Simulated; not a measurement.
# Nd4S4Pb6, PBE: a self-consistent calculation at fixed positions

Program: an electronic-structure code (development build), plane waves with its own PAW datasets. The cell is a known structure type with other elements put in, then strained and with its atoms displaced. It was generated, and needn't be a real material.

## Input

Lengths are in Å, energies in eV and positions fractional. Keys for the starting density, mixing and convergence are left out.

```yaml
crystal:
  lattice:
    - [-4.544421, 4.298945, 4.490074]
    - [4.652503, -4.536674, 4.835886]
    - [4.823906, 4.81616, -4.727803]
  atoms:
    - { symbol: Nd, position: [0.046492, 0.061433, 0.029764] }
    - { symbol: Nd, position: [0.502989, 0.015162, 0.444423] }
    - { symbol: Nd, position: [0.458236, 0.494017, 0.97358] }
    - { symbol: Nd, position: [0.023658, 0.459276, 0.51574] }
    - { symbol: S, position: [0.540573, 0.565297, 0.550333] }
    - { symbol: S, position: [0.515943, 0.023353, 0.992021] }
    - { symbol: S, position: [0.964067, 0.497603, 0.993261] }
    - { symbol: S, position: [0.995722, 0.974077, 0.503172] }
    - { symbol: Pb, position: [0.27434, 0.553372, 0.293314] }
    - { symbol: Pb, position: [0.741947, 0.936405, 0.183424] }
    - { symbol: Pb, position: [0.316197, 0.264656, 0.571785] }
    - { symbol: Pb, position: [0.210692, 0.774978, 0.97009] }
    - { symbol: Pb, position: [0.578627, 0.314097, 0.243634] }
    - { symbol: Pb, position: [0.946409, 0.17831, 0.701305] }
kpoints:
  mp_grid: { grid: [3, 3, 3], shift: [0.5, 0.5, 0.5] }
magnetization:
  spin_polarized: false
scf:
  occupations: { method: fermi_dirac }
  lower_state_search: "off"
hamiltonian:
  pseudopotentials: { kind: paw }
  xc: pbe
basis:
  ecutwfc: 420
```

## Result

- Free energy: -104357.9087 eV per cell, -7454.1363 eV per atom (its zero depends on the PAW datasets)
- Energy extrapolated to zero smearing: -104356.6355 eV per cell
- Valence electrons: 164
- k-points at the start of the run: 14
- Spin: not polarised

Electrons near each atom are the smooth valence density's integral over a sphere (radii in Å: Nd 1.40, S 1.32, Pb 1.40). The spheres may overlap, only waves up to 11 Å⁻¹ are summed, and the values aren't ionic charges.

| Atom | Electrons |
|---|---|
| Nd 1 | 11.55 |
| Nd 2 | 11.62 |
| Nd 3 | 11.62 |
| Nd 4 | 11.58 |
| S 5 | 5.37 |
| S 6 | 5.59 |
| S 7 | 5.25 |
| S 8 | 5.67 |
| Pb 9 | 12.31 |
| Pb 10 | 12.34 |
| Pb 11 | 12.34 |
| Pb 12 | 12.29 |
| Pb 13 | 12.32 |
| Pb 14 | 12.55 |

Long-wave Fourier components of the smooth valence density, as its integral over the cell times exp(-iG·r), in electrons:

| h k l | d, Å | Re | Im |
|---|---|---|---|
| 0 0 1 | 6.766 | 0.15 | -16.7 |
| 0 1 0 | 6.723 | 0.69 | -20.4 |
| 0 1 -1 | 6.685 | -1.55 | 21.9 |
| 1 0 -1 | 6.555 | -5.47 | -20.9 |
| 1 -1 0 | 6.365 | 3.16 | 20.5 |
| 1 0 0 | 6.342 | -3.72 | -17.5 |
| 1 -1 -1 | 4.731 | 3.59 | -11.1 |
| 1 1 -1 | 4.657 | 4.65 | -0.78 |
| 1 -1 1 | 4.547 | 2.95 | 1.77 |
| 1 0 -2 | 3.911 | -5.75 | -10.6 |
| 0 1 1 | 3.905 | 12.9 | 17.8 |
| 0 1 -2 | 3.883 | 16.6 | 16.8 |
| 1 1 -2 | 3.874 | -9.16 | -18.0 |
| 0 2 -1 | 3.859 | -9.40 | 19.0 |

This state isn't known to be the ground state.
